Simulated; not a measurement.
# Pt5SiLuB, a composed functional: a self-consistent calculation at fixed positions

Program: an electronic-structure code (development build), plane waves with its own PAW datasets. The cell is a stack of two films. It was generated, and needn't be a real material.

## Input

Lengths are in Å, energies in eV and positions fractional. Keys for the starting density, mixing and convergence are left out.

```yaml
crystal:
  lattice:
    - [4.064198, -0.003077, 0.017188]
    - [0.003077, -4.168973, 0.004938]
    - [0.032598, -0.009365, 7.768941]
  atoms:
    - { symbol: Pt, position: [0.344407, 0.234212, 0.07177] }
    - { symbol: Pt, position: [0.918866, 0.682204, 0.103432] }
    - { symbol: Si, position: [0.412869, 0.700431, 0.254971] }
    - { symbol: Pt, position: [0.227899, 0.125388, 0.515587] }
    - { symbol: Pt, position: [0.788924, 0.223741, 0.830676] }
    - { symbol: Pt, position: [0.313843, 0.632202, 0.820787] }
    - { symbol: Lu, position: [0.724315, 0.641211, 0.511344] }
    - { symbol: B, position: [0.268719, 0.142737, 0.786359] }
kpoints:
  mp_grid: { grid: [5, 4, 3], shift: [0.5, 0.0, 0.5] }
magnetization:
  spin_polarized: false
scf:
  occupations: { method: fermi_dirac }
  lower_state_search: "off"
hamiltonian:
  pseudopotentials: { kind: paw }
  xc: { exchange: { slater: 0.72, rpw86: 0.28 }, correlation: lyp }
basis:
  ecutwfc: 420
```

## Result

- Free energy: -76593.4434 eV per cell, -9574.1804 eV per atom (its zero depends on the PAW datasets)
- Energy extrapolated to zero smearing: -76593.3777 eV per cell
- Valence electrons: 122
- k-points at the start of the run: 31
- Spin: not polarised

Electrons near each atom are the smooth valence density's integral over a sphere (radii in Å: Pt 1.40, Si 1.40, Lu 1.40, B 1.15). The spheres may overlap, only waves up to 11 Å⁻¹ are summed, and the values aren't ionic charges.

| Atom | Electrons |
|---|---|
| Pt 1 | 17.21 |
| Pt 2 | 17.15 |
| Si 3 | 3.93 |
| Pt 4 | 17.04 |
| Pt 5 | 17.31 |
| Pt 6 | 17.33 |
| Lu 7 | 23.06 |
| B 8 | 3.51 |

Long-wave Fourier components of the smooth valence density, as its integral over the cell times exp(-iG·r), in electrons:

| h k l | d, Å | Re | Im |
|---|---|---|---|
| 0 0 1 | 7.769 | 4.04 | 14.7 |
| 0 1 0 | 4.169 | -13.7 | 1.75 |
| 1 0 0 | 4.064 | -0.99 | -0.56 |
| 0 0 2 | 3.884 | 25.0 | -6.06 |
| 0 1 1 | 3.677 | 4.37 | -12.0 |
| 0 1 -1 | 3.670 | -9.12 | -8.68 |
| 1 0 1 | 3.614 | 2.86 | -14.3 |
| 1 0 -1 | 3.589 | 3.43 | -5.86 |
| 1 1 0 | 2.912 | -15.1 | -8.45 |
| 1 -1 0 | 2.908 | 18.7 | -18.0 |
| 0 1 2 | 2.845 | 3.73 | 2.08 |
| 0 1 -2 | 2.839 | -5.04 | 2.61 |
| 1 0 2 | 2.820 | -2.46 | -0.78 |
| 1 0 -2 | 2.796 | 1.61 | 9.56 |

This state isn't known to be the ground state.
